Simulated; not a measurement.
# BeSe, PBE: a self-consistent calculation at fixed positions

Program: an electronic-structure code (development build), plane waves with its own PAW datasets. The cell is a known structure type with other elements put in, then strained and with its atoms displaced. It was generated, and needn't be a real material.

## Input

Lengths are in Å, energies in eV and positions fractional. Keys for the starting density, mixing and convergence are left out.

```yaml
crystal:
  lattice:
    - [-0.034859, 2.448577, 2.495523]
    - [2.527076, 0.016558, 2.444106]
    - [2.5712, 2.441285, -0.027567]
  atoms:
    - { symbol: Be, position: [0.023369, 0.988419, 0.989314] }
    - { symbol: Se, position: [0.250401, 0.228209, 0.309286] }
kpoints:
  mp_grid: { grid: [6, 6, 6], shift: [0.5, 0.5, 0.5] }
magnetization:
  spin_polarized: false
scf:
  occupations: { method: fermi_dirac }
  lower_state_search: "off"
hamiltonian:
  pseudopotentials: { kind: paw }
  xc: pbe
basis:
  ecutwfc: 420
```

## Result

- Free energy: -5563.0760 eV per cell, -2781.5380 eV per atom (its zero depends on the PAW datasets)
- Energy extrapolated to zero smearing: -5563.0760 eV per cell
- Valence electrons: 18
- k-points at the start of the run: 108
- Spin: not polarised

Electrons near each atom are the smooth valence density's integral over a sphere (radii in Å: Be 1.31, Se 1.40). The spheres may overlap, only waves up to 11 Å⁻¹ are summed, and the values aren't ionic charges.

| Atom | Electrons |
|---|---|
| Be 1 | 2.49 |
| Se 2 | 15.39 |

Long-wave Fourier components of the smooth valence density, as its integral over the cell times exp(-iG·r), in electrons:

| h k l | d, Å | Re | Im |
|---|---|---|---|
| 1 0 0 | 2.915 | 0.52 | -10.8 |
| 0 0 1 | 2.903 | -3.38 | -9.96 |
| 1 1 1 | 2.863 | 3.02 | 10.3 |
| 0 1 0 | 2.837 | 1.94 | -10.4 |
| 0 1 1 | 2.566 | -9.16 | 2.35 |
| 1 1 0 | 2.483 | -9.12 | -1.31 |
| 1 0 1 | 2.437 | -8.42 | 3.40 |
| 1 0 -1 | 1.813 | 6.49 | 2.51 |
| 1 1 2 | 1.770 | 5.55 | -3.89 |
| 1 -1 0 | 1.763 | 6.73 | -0.96 |
| 1 2 1 | 1.757 | 6.74 | -0.68 |
| 2 1 1 | 1.748 | 6.56 | -1.61 |
| 0 1 -1 | 1.730 | 5.73 | 3.22 |
| 0 1 2 | 1.549 | 3.20 | 4.76 |

This state isn't known to be the ground state.
